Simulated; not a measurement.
# AgTb3, a composed functional: a self-consistent calculation at fixed positions

Program: an electronic-structure code (development build), plane waves with its own PAW datasets. The cell is disordered. It was generated, and needn't be a real material.

## Input

Lengths are in Å, energies in eV and positions fractional. Keys for the starting density, mixing and convergence are left out.

```yaml
crystal:
  lattice:
    - [4.9399, -0.718823, 0.487801]
    - [-0.215013, 4.811899, -0.051231]
    - [-0.687342, -0.615839, 4.855697]
  atoms:
    - { symbol: Ag, position: [0.702775, 0.931521, 0.319523] }
    - { symbol: Tb, position: [0.088902, 0.544441, 0.37652] }
    - { symbol: Tb, position: [0.141975, 0.006134, 0.928577] }
    - { symbol: Tb, position: [0.595471, 0.53066, 0.78986] }
kpoints:
  mp_grid: { grid: [4, 4, 4], shift: [0.5, 0.0, 0.5] }
magnetization:
  spin_polarized: false
scf:
  occupations: { method: fermi_dirac }
  lower_state_search: "off"
hamiltonian:
  pseudopotentials: { kind: paw }
  xc:
    exchange: { pbe: { weight: 1.0, kappa: 1.075, mu: 0.2541 } }
    correlation: lyp
basis:
  ecutwfc: 420
```

## Result

- Free energy: -37555.4039 eV per cell, -9388.8510 eV per atom (its zero depends on the PAW datasets)
- Energy extrapolated to zero smearing: -37554.9207 eV per cell
- Valence electrons: 76
- k-points at the start of the run: 32
- Spin: not polarised

Electrons near each atom are the smooth valence density's integral over a sphere (radii in Å: Ag 1.40, Tb 1.40). The spheres may overlap, only waves up to 11 Å⁻¹ are summed, and the values aren't ionic charges.

| Atom | Electrons |
|---|---|
| Ag 1 | 18.15 |
| Tb 2 | 16.98 |
| Tb 3 | 16.97 |
| Tb 4 | 16.95 |

Long-wave Fourier components of the smooth valence density, as its integral over the cell times exp(-iG·r), in electrons:

| h k l | d, Å | Re | Im |
|---|---|---|---|
| 1 0 0 | 4.920 | 5.30 | 4.07 |
| 0 0 1 | 4.896 | -0.16 | -3.88 |
| 0 1 0 | 4.687 | 0.27 | 13.1 |
| 1 -1 0 | 3.777 | 10.3 | 2.63 |
| 0 1 -1 | 3.641 | 6.55 | 4.77 |
| 1 0 -1 | 3.559 | -6.11 | 2.75 |
| 1 0 1 | 3.388 | 3.18 | -18.4 |
| 0 1 1 | 3.177 | 16.4 | -13.5 |
| 1 1 0 | 3.108 | -1.15 | 0.56 |
| 1 -1 1 | 3.100 | 39.6 | 3.44 |
| 1 -1 -1 | 2.892 | -4.91 | -35.5 |
| 1 1 -1 | 2.780 | -8.73 | -42.0 |
| 1 1 1 | 2.491 | 37.6 | 2.87 |
| 2 0 0 | 2.460 | -2.95 | -33.6 |

This state isn't known to be the ground state.
